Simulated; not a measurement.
# Bi2K6, r2SCANh: a self-consistent calculation at fixed positions

Program: an electronic-structure code (development build), plane waves with its own PAW datasets. The cell is strained, with displaced atoms. It was generated, and needn't be a real material.

## Input

Lengths are in Å, energies in eV and positions fractional. Keys for the starting density, mixing and convergence are left out.

```yaml
crystal:
  lattice:
    - [3.090231, 5.386951, -0.013004]
    - [-3.18616, 5.442336, -0.003627]
    - [-0.016594, -0.016992, 11.294259]
  atoms:
    - { symbol: Bi, position: [0.333866, 0.342132, 0.248398] }
    - { symbol: Bi, position: [0.640441, 0.673307, 0.74863] }
    - { symbol: K, position: [0.037247, 0.971525, 0.262314] }
    - { symbol: K, position: [0.010591, 0.998551, 0.758013] }
    - { symbol: K, position: [0.333877, 0.339401, 0.570373] }
    - { symbol: K, position: [0.663542, 0.669479, 0.080686] }
    - { symbol: K, position: [0.331118, 0.339491, 0.910776] }
    - { symbol: K, position: [0.667004, 0.675513, 0.427475] }
kpoints:
  mp_grid: { grid: [2, 2, 1], shift: [0, 0, 0] }
magnetization:
  spin_polarized: false
scf:
  occupations: { method: fermi_dirac }
hamiltonian:
  pseudopotentials: { kind: paw }
  xc: r2scanh
basis:
  ecutwfc: 500
```

## Result

The hybrid ran on the mesh above. Its free energy and density were then corrected to a 4×4×2 mesh, by adding the change that an r2SCAN run showed between the two meshes.

- Free energy: -34078.7802 eV per cell, -4259.8475 eV per atom (its zero depends on the PAW datasets)
- Valence electrons: 84
- k-points at the start of the run: 4
- Spin: not polarised

Electrons near each atom are the smooth valence density's integral over a sphere (radii in Å: Bi 1.40, K 1.40). The spheres may overlap, only waves up to 11 Å⁻¹ are summed, and the values aren't ionic charges.

| Atom | Electrons |
|---|---|
| Bi 1 | 12.87 |
| Bi 2 | 12.88 |
| K 3 | 7.83 |
| K 4 | 7.83 |
| K 5 | 7.81 |
| K 6 | 7.81 |
| K 7 | 7.81 |
| K 8 | 7.82 |

Long-wave Fourier components of the smooth valence density, as the integral over the cell of the density times exp(-iG·r), in electrons:

| h k l | d, Å | Re | Im |
|---|---|---|---|
| 0 0 1 | 11.294 | -0.89 | 0.29 |
| 0 0 2 | 5.647 | -23.9 | 1.86 |
| 0 1 0 | 5.472 | -12.8 | 2.48 |
| 1 1 0 | 5.414 | -10.5 | -0.70 |
| 1 0 0 | 5.388 | -14.5 | -3.35 |
| 0 1 1 | 4.926 | -8.20 | 0.39 |
| 0 1 -1 | 4.922 | 7.96 | -0.77 |
| 1 1 -1 | 4.888 | -9.94 | -1.15 |
| 1 1 1 | 4.876 | 10.5 | 0.67 |
| 1 0 -1 | 4.871 | 9.33 | 1.42 |
| 1 0 1 | 4.856 | -9.12 | -1.40 |
| 0 1 2 | 3.932 | -7.95 | 0.67 |
| 0 1 -2 | 3.928 | -9.35 | -2.64 |
| 1 1 -2 | 3.914 | -9.45 | -0.42 |

This state isn't known to be the ground state.
